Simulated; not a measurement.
# Ba6N4Ge4, PBE: a self-consistent calculation at fixed positions

Program: an electronic-structure code (development build), plane waves with its own PAW datasets. The cell is strained, with displaced atoms. It was generated, and needn't be a real material.

## Input

Lengths are in Å, energies in eV and positions fractional. Keys for the starting density, mixing and convergence are left out.

```yaml
crystal:
  lattice:
    - [9.553172, -0.066125, -0.10618]
    - [-0.027816, 3.984929, -0.040255]
    - [-4.123973, -0.064576, 9.218171]
  atoms:
    - { symbol: Ba, position: [0.026334, 0.264213, 0.178922] }
    - { symbol: Ba, position: [0.970107, 0.748481, 0.821178] }
    - { symbol: "N", position: [0.065921, 0.254242, 0.676145] }
    - { symbol: "N", position: [0.927568, 0.742154, 0.32217] }
    - { symbol: "N", position: [0.183811, 0.243439, 0.0048] }
    - { symbol: "N", position: [0.808208, 0.770385, 0.000897] }
    - { symbol: Ge, position: [0.254893, 0.249175, 0.843066] }
    - { symbol: Ge, position: [0.751816, 0.752981, 0.154369] }
    - { symbol: Ge, position: [0.426633, 0.260019, 0.45094] }
    - { symbol: Ge, position: [0.571392, 0.734783, 0.557524] }
    - { symbol: Ba, position: [0.622663, 0.261842, 0.861761] }
    - { symbol: Ba, position: [0.386447, 0.738345, 0.149257] }
    - { symbol: Ba, position: [0.820834, 0.264653, 0.452366] }
    - { symbol: Ba, position: [0.188166, 0.745771, 0.565089] }
kpoints:
  mp_grid: { grid: [2, 5, 2], shift: [0.5, 0.5, 0.0] }
magnetization:
  spin_polarized: false
scf:
  occupations: { method: fermi_dirac }
  lower_state_search: "off"
hamiltonian:
  pseudopotentials: { kind: paw }
  xc: pbe
basis:
  ecutwfc: 420
```

## Result

- Free energy: -54421.1497 eV per cell, -3887.2250 eV per atom (its zero depends on the PAW datasets)
- Energy extrapolated to zero smearing: -54421.0930 eV per cell
- Valence electrons: 136
- k-points at the start of the run: 10
- Spin: not polarised

Electrons near each atom are the smooth valence density's integral over a sphere (radii in Å: Ba 1.40, N 1.02, Ge 1.40). The spheres may overlap, only waves up to 11 Å⁻¹ are summed, and the values aren't ionic charges.

| Atom | Electrons |
|---|---|
| Ba 1 | 7.46 |
| Ba 2 | 7.44 |
| N 3 | 4.83 |
| N 4 | 4.84 |
| N 5 | 4.70 |
| N 6 | 4.84 |
| Ge 7 | 13.31 |
| Ge 8 | 13.68 |
| Ge 9 | 13.02 |
| Ge 10 | 13.03 |
| Ba 11 | 7.43 |
| Ba 12 | 7.40 |
| Ba 13 | 7.47 |
| Ba 14 | 7.46 |

Long-wave Fourier components of the smooth valence density, as its integral over the cell times exp(-iG·r), in electrons:

| h k l | d, Å | Re | Im |
|---|---|---|---|
| 0 0 1 | 9.170 | -2.90 | 1.12 |
| 1 0 0 | 8.675 | -0.42 | 0.47 |
| 1 0 -1 | 8.261 | -0.20 | 1.35 |
| 1 0 1 | 5.292 | 29.9 | 0.32 |
| 1 0 -2 | 5.013 | -27.8 | 0.94 |
| 2 0 -1 | 4.768 | -43.2 | -0.50 |
| 0 0 2 | 4.585 | 12.0 | -2.28 |
| 2 0 0 | 4.338 | -5.17 | 1.65 |
| 2 0 -2 | 4.131 | 12.4 | 0.25 |
| 0 1 0 | 3.984 | -3.00 | 0.01 |
| 0 1 -1 | 3.682 | -10.7 | 0.10 |
| 1 -1 0 | 3.650 | 29.8 | 0.32 |
| 0 1 1 | 3.627 | 15.6 | 0.55 |
| 1 1 0 | 3.592 | -27.1 | -0.21 |

This state isn't known to be the ground state.
